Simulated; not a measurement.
# IrHf, RPBE: a self-consistent calculation at fixed positions

Program: an electronic-structure code (development build), plane waves with its own PAW datasets. The cell is a known structure type with other elements put in, then strained and with its atoms displaced. It was generated, and needn't be a real material.

## Input

Lengths are in Å, energies in eV and positions fractional. Keys for the starting density, mixing and convergence are left out.

```yaml
crystal:
  lattice:
    - [3.271056, -0.086201, -0.018276]
    - [-0.086201, 3.435572, -0.026019]
    - [-0.018276, -0.026019, 3.354979]
  atoms:
    - { symbol: Ir, position: [0.997862, 0.010747, 0.019042] }
    - { symbol: Hf, position: [0.524943, 0.426287, 0.448613] }
kpoints:
  mp_grid: { grid: [6, 5, 5], shift: [0.5, 0.5, 0.0] }
magnetization:
  spin_polarized: false
scf:
  occupations: { method: fermi_dirac }
  lower_state_search: "off"
hamiltonian:
  pseudopotentials: { kind: paw }
  xc: rpbe
basis:
  ecutwfc: 420
```

## Result

- Free energy: -27683.9296 eV per cell, -13841.9648 eV per atom (its zero depends on the PAW datasets)
- Energy extrapolated to zero smearing: -27683.8913 eV per cell
- Valence electrons: 43
- k-points at the start of the run: 75
- Spin: not polarised

Electrons near each atom are the smooth valence density's integral over a sphere (radii in Å: Ir 1.40, Hf 1.40). The spheres may overlap, only waves up to 11 Å⁻¹ are summed, and the values aren't ionic charges.

| Atom | Electrons |
|---|---|
| Ir 1 | 16.05 |
| Hf 2 | 24.06 |

Long-wave Fourier components of the smooth valence density, as its integral over the cell times exp(-iG·r), in electrons:

| h k l | d, Å | Re | Im |
|---|---|---|---|
| 0 1 0 | 3.432 | -5.63 | -9.26 |
| 0 0 1 | 3.354 | -6.65 | -7.29 |
| 1 0 0 | 3.268 | -7.25 | 3.02 |
| 1 -1 0 | 2.430 | 19.7 | -7.94 |
| 0 1 -1 | 2.418 | 22.3 | 2.46 |
| 0 1 1 | 2.380 | 17.6 | 8.82 |
| 1 0 -1 | 2.354 | 20.1 | -5.62 |
| 1 0 1 | 2.327 | 21.3 | 1.56 |
| 1 1 0 | 2.308 | 20.6 | 3.85 |
| 1 -1 1 | 1.970 | -6.00 | 3.28 |
| 1 -1 -1 | 1.966 | -1.72 | 10.7 |
| 1 1 -1 | 1.918 | -6.42 | 0.52 |
| 1 1 1 | 1.885 | -4.26 | -7.49 |
| 0 2 0 | 1.716 | 9.97 | 7.32 |

This state isn't known to be the ground state.
